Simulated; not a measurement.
# YbSi2Pt2, r2SCAN: a self-consistent calculation at fixed positions

Program: an electronic-structure code (development build), plane waves with its own PAW datasets. The cell is a known structure type with other elements put in, at an estimated volume. It was generated, and needn't be a real material.

## Input

Lengths are in Å, energies in eV and positions fractional. Keys for the starting density, mixing and convergence are left out.

```yaml
crystal:
  lattice:
    - [0.0, 4.15139566, 0.0]
    - [4.15139566, 0.0, 0.0]
    - [2.07569783, 2.07569783, -4.92048766]
  atoms:
    - { symbol: Yb, position: [0.0, 0.0, 0.0] }
    - { symbol: Si, position: [0.375, 0.375, 0.25] }
    - { symbol: Si, position: [0.625, 0.625, 0.75] }
    - { symbol: Pt, position: [0.75, 0.25, 0.5] }
    - { symbol: Pt, position: [0.25, 0.75, 0.5] }
kpoints:
  mp_grid: { grid: [5, 5, 4], shift: [0.5, 0.5, 0.5] }
magnetization:
  spin_polarized: false
scf:
  occupations: { method: fermi_dirac, width: 0.0326 }
  lower_state_search: standard
hamiltonian:
  pseudopotentials: { kind: paw }
  xc: r2scan
basis:
  ecutwfc: 500
```

## Result

- Free energy: -40162.6110 eV per cell, -8032.5222 eV per atom (its zero depends on the PAW datasets)
- Energy extrapolated to zero smearing: -40162.6013 eV per cell
- Valence electrons: 68
- k-points at the start of the run: 30
- Spin: not polarised

Electrons near each atom are the smooth valence density's integral over a sphere (radii in Å: Yb 1.40, Si 1.40, Pt 1.40). The spheres may overlap, only waves up to 11 Å⁻¹ are summed, and the values aren't ionic charges.

| Atom | Electrons |
|---|---|
| Yb 1 | 22.03 |
| Si 2 | 3.90 |
| Si 3 | 3.90 |
| Pt 4 | 17.35 |
| Pt 5 | 17.35 |

Long-wave Fourier components of the smooth valence density, as its integral over the cell times exp(-iG·r), in electrons:

| h k l | d, Å | Re | Im |
|---|---|---|---|
| 0 0 1 | 4.920 | -9.16 | 0.00 |
| 0 1 0 | 3.825 | 16.0 | 0.00 |
| 0 1 1 | 3.825 | 16.0 | 0.00 |
| 1 0 0 | 3.825 | 16.0 | 0.00 |
| 1 0 1 | 3.825 | 16.0 | 0.00 |
| 1 1 1 | 2.936 | -3.17 | 0.00 |
| 1 -1 0 | 2.936 | -3.18 | 0.00 |
| 0 1 2 | 2.574 | 15.7 | 0.00 |
| 0 1 -1 | 2.574 | 15.7 | 0.00 |
| 1 0 2 | 2.574 | 15.7 | 0.00 |
| 1 0 -1 | 2.574 | 15.7 | 0.00 |
| 1 1 0 | 2.521 | 32.7 | 0.00 |
| 1 1 2 | 2.521 | 32.7 | 0.00 |
| 1 -1 1 | 2.521 | 32.7 | 0.00 |

This state isn't known to be the ground state.
